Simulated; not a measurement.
# Ag2Tb2, r2SCAN: a self-consistent calculation at fixed positions

Program: an electronic-structure code (development build), plane waves with its own PAW datasets. The cell is strained, with displaced atoms. It was generated, and needn't be a real material.

## Input

Lengths are in Å, energies in eV and positions fractional. Keys for the starting density, mixing and convergence are left out.

```yaml
crystal:
  lattice:
    - [7.3745, -0.156976, -0.093136]
    - [-0.078488, 3.642999, 0.124671]
    - [-0.046568, 0.124671, 3.652897]
  atoms:
    - { symbol: Ag, position: [0.015347, 0.98979, 0.950466] }
    - { symbol: Ag, position: [0.502454, 0.971007, 0.96566] }
    - { symbol: Tb, position: [0.272499, 0.554354, 0.472623] }
    - { symbol: Tb, position: [0.75302, 0.478658, 0.483018] }
kpoints:
  mp_grid: { grid: [3, 5, 5], shift: [0.5, 0.5, 0.0] }
magnetization:
  spin_polarized: true
scf:
  occupations: { method: fermi_dirac }
hamiltonian:
  pseudopotentials: { kind: paw }
  xc: r2scan
basis:
  ecutwfc: 500
```

## Result

- Free energy: -35122.6990 eV per cell, -8780.6747 eV per atom (its zero depends on the PAW datasets)
- Energy extrapolated to zero smearing: -35122.6157 eV per cell
- Valence electrons: 76
- k-points at the start of the run: 38
- Spin: collinear
- Total spin moment of the cell: about 12.3 μB

Electrons near each atom are the smooth valence density's integral over a sphere (radii in Å: Ag 1.40, Tb 1.40). The spheres may overlap, only waves up to 11 Å⁻¹ are summed, and the values aren't ionic charges. The spin moments are the program's own, from other spheres that don't overlap.

| Atom | Electrons | Spin moment, μB |
|---|---|---|
| Ag 1 | 18.11 | 0.01 |
| Ag 2 | 18.20 | 0.01 |
| Tb 3 | 16.69 | 5.96 |
| Tb 4 | 16.65 | 5.97 |

Long-wave Fourier components of the smooth valence density, as the integral over the cell of the density times exp(-iG·r), in electrons:

| h k l | d, Å | Re | Im |
|---|---|---|---|
| 1 0 0 | 7.368 | -2.17 | -1.27 |
| 2 0 0 | 3.684 | 2.70 | 0.98 |
| 0 0 1 | 3.646 | 1.68 | 3.83 |
| 0 1 0 | 3.634 | 3.07 | 6.17 |
| 1 -1 0 | 3.314 | -4.20 | 0.40 |
| 1 0 -1 | 3.298 | 1.50 | -2.76 |
| 1 0 1 | 3.238 | 0.67 | 0.24 |
| 1 1 0 | 3.207 | 7.15 | -3.93 |
| 0 1 1 | 2.665 | 41.6 | 9.38 |
| 2 -1 0 | 2.643 | 42.6 | -6.45 |
| 2 0 -1 | 2.622 | 40.2 | -14.2 |
| 2 0 1 | 2.562 | 41.8 | 2.92 |
| 1 -1 -1 | 2.545 | 2.61 | -0.91 |
| 2 1 0 | 2.535 | 39.6 | -4.60 |

This state isn't known to be the ground state. An open f shell has many self-consistent states, and a run often ends in a higher one.
